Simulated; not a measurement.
# Au3RbSe2, a composed functional: a self-consistent calculation at fixed positions

Program: an electronic-structure code (development build), plane waves with its own PAW datasets. The cell is disordered. It was generated, and needn't be a real material.

## Input

Lengths are in Å, energies in eV and positions fractional. Keys for the starting density, mixing and convergence are left out.

```yaml
crystal:
  lattice:
    - [5.175936, -0.917717, 0.242022]
    - [0.58062, 6.453623, 2.045375]
    - [-0.421382, -0.026435, 5.145224]
  atoms:
    - { symbol: Au, position: [0.742981, 0.264733, 0.861805] }
    - { symbol: Au, position: [0.239489, 0.219774, 0.030158] }
    - { symbol: Au, position: [0.103727, 0.601613, 0.645882] }
    - { symbol: Rb, position: [0.634283, 0.923072, 0.492945] }
    - { symbol: Se, position: [0.424372, 0.395689, 0.420898] }
    - { symbol: Se, position: [0.205405, 0.803204, 0.047328] }
kpoints:
  mp_grid: { grid: [4, 3, 4], shift: [0.0, 0.0, 0.0] }
magnetization:
  spin_polarized: false
scf:
  occupations: { method: fermi_dirac }
  lower_state_search: "off"
hamiltonian:
  pseudopotentials: { kind: paw }
  xc: { exchange: { b88: 0.41, pbe: 0.59 }, correlation: lyp }
basis:
  ecutwfc: 420
```

## Result

- Free energy: -53675.3719 eV per cell, -8945.8953 eV per atom (its zero depends on the PAW datasets)
- Energy extrapolated to zero smearing: -53675.3317 eV per cell
- Valence electrons: 98
- k-points at the start of the run: 26
- Spin: not polarised

Electrons near each atom are the smooth valence density's integral over a sphere (radii in Å: Au 1.40, Rb 1.40, Se 1.40). The spheres may overlap, only waves up to 11 Å⁻¹ are summed, and the values aren't ionic charges.

| Atom | Electrons |
|---|---|
| Au 1 | 17.75 |
| Au 2 | 17.73 |
| Au 3 | 17.68 |
| Rb 4 | 7.46 |
| Se 5 | 14.80 |
| Se 6 | 14.76 |

Long-wave Fourier components of the smooth valence density, as the integral over the cell of the density times exp(-iG·r), in electrons:

| h k l | d, Å | Re | Im |
|---|---|---|---|
| 0 1 0 | 6.495 | -12.3 | -15.2 |
| 1 0 0 | 5.250 | 0.21 | -24.4 |
| 0 0 1 | 4.943 | 10.7 | 10.7 |
| 0 1 1 | 4.624 | 19.0 | -21.6 |
| 1 -1 0 | 4.209 | -13.9 | -7.78 |
| 1 1 0 | 3.967 | 9.25 | 21.9 |
| 1 0 -1 | 3.625 | 22.1 | -21.7 |
| 1 0 1 | 3.573 | -2.17 | 2.63 |
| 1 -1 -1 | 3.572 | -4.00 | 13.4 |
| 0 1 -1 | 3.482 | 14.4 | -4.48 |
| 1 1 1 | 3.376 | 4.39 | -18.9 |
| 0 2 0 | 3.247 | -23.7 | 7.49 |
| 0 2 1 | 3.162 | -20.4 | -5.49 |
| 1 -1 1 | 2.932 | -7.64 | -33.0 |

This state isn't known to be the ground state.
